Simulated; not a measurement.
# Cu4Nd2, PBE: a self-consistent calculation at fixed positions

Program: an electronic-structure code (development build), plane waves with its own PAW datasets. The cell is a known structure type with other elements put in, at an estimated volume. It was generated, and needn't be a real material.

## Input

Lengths are in Å, energies in eV and positions fractional. Keys for the starting density, mixing and convergence are left out.

```yaml
crystal:
  lattice:
    - [0.0, 4.07401838, 0.0]
    - [6.61605524, -2.03700919, 0.0]
    - [0.0, 0.0, -4.21717607]
  atoms:
    - { symbol: Cu, position: [0.2, 0.4, 0.5], spin: 1.0 }
    - { symbol: Cu, position: [0.8, 0.6, 0.5], spin: 1.0 }
    - { symbol: Nd, position: [0.36, 0.72, 0.0], spin: 3.0 }
    - { symbol: Nd, position: [0.64, 0.28, 0.0], spin: 3.0 }
    - { symbol: Cu, position: [0.5, 0.0, 0.5], spin: 1.0 }
    - { symbol: Cu, position: [0.0, 0.0, 0.0], spin: 1.0 }
kpoints:
  mp_grid: { grid: [5, 3, 4], shift: [0.0, 0.0, 0.0] }
magnetization:
  spin_polarized: true
scf:
  occupations: { method: fermi_dirac }
hamiltonian:
  pseudopotentials: { kind: paw }
  xc: pbe
basis:
  ecutwfc: 420
```

## Result

- Free energy: -41161.3693 eV per cell, -6860.2282 eV per atom (its zero depends on the PAW datasets)
- Energy extrapolated to zero smearing: -41161.2142 eV per cell
- Valence electrons: 104
- k-points at the start of the run: 24
- Spin: collinear
- Total spin moment of the cell: about 7.1 μB

Electrons near each atom are the smooth valence density's integral over a sphere (radii in Å: Cu 1.40, Nd 1.40). The spheres may overlap, only waves up to 11 Å⁻¹ are summed, and the values aren't ionic charges. The spin moments are the program's own, from other spheres that don't overlap.

| Atom | Electrons | Spin moment, μB |
|---|---|---|
| Cu 1 | 18.57 | 0.00 |
| Cu 2 | 18.57 | 0.00 |
| Nd 3 | 11.71 | 3.21 |
| Nd 4 | 11.71 | 3.21 |
| Cu 5 | 18.39 | 0.02 |
| Cu 6 | 18.48 | 0.02 |

Long-wave Fourier components of the smooth valence density, as its integral over the cell times exp(-iG·r), in electrons:

| h k l | d, Å | Re | Im |
|---|---|---|---|
| 0 1 0 | 6.616 | 2.48 | 0.00 |
| 0 0 1 | 4.217 | -14.5 | 0.00 |
| 1 0 0 | 3.894 | -1.02 | 0.00 |
| 1 -1 0 | 3.894 | -1.02 | 0.00 |
| 0 1 1 | 3.556 | 22.3 | 0.00 |
| 0 1 -1 | 3.556 | 22.3 | 0.00 |
| 0 2 0 | 3.308 | 26.2 | 0.00 |
| 1 1 0 | 2.993 | -12.0 | 0.00 |
| 1 -2 0 | 2.993 | -12.0 | 0.00 |
| 1 0 1 | 2.861 | 11.7 | 0.00 |
| 1 0 -1 | 2.861 | 11.7 | 0.00 |
| 1 -1 1 | 2.861 | 11.7 | 0.00 |
| 1 -1 -1 | 2.861 | 11.7 | 0.00 |
| 0 2 1 | 2.603 | -18.5 | 0.00 |

This state isn't known to be the ground state. An open f shell has many self-consistent states, and a run often ends in a higher one.
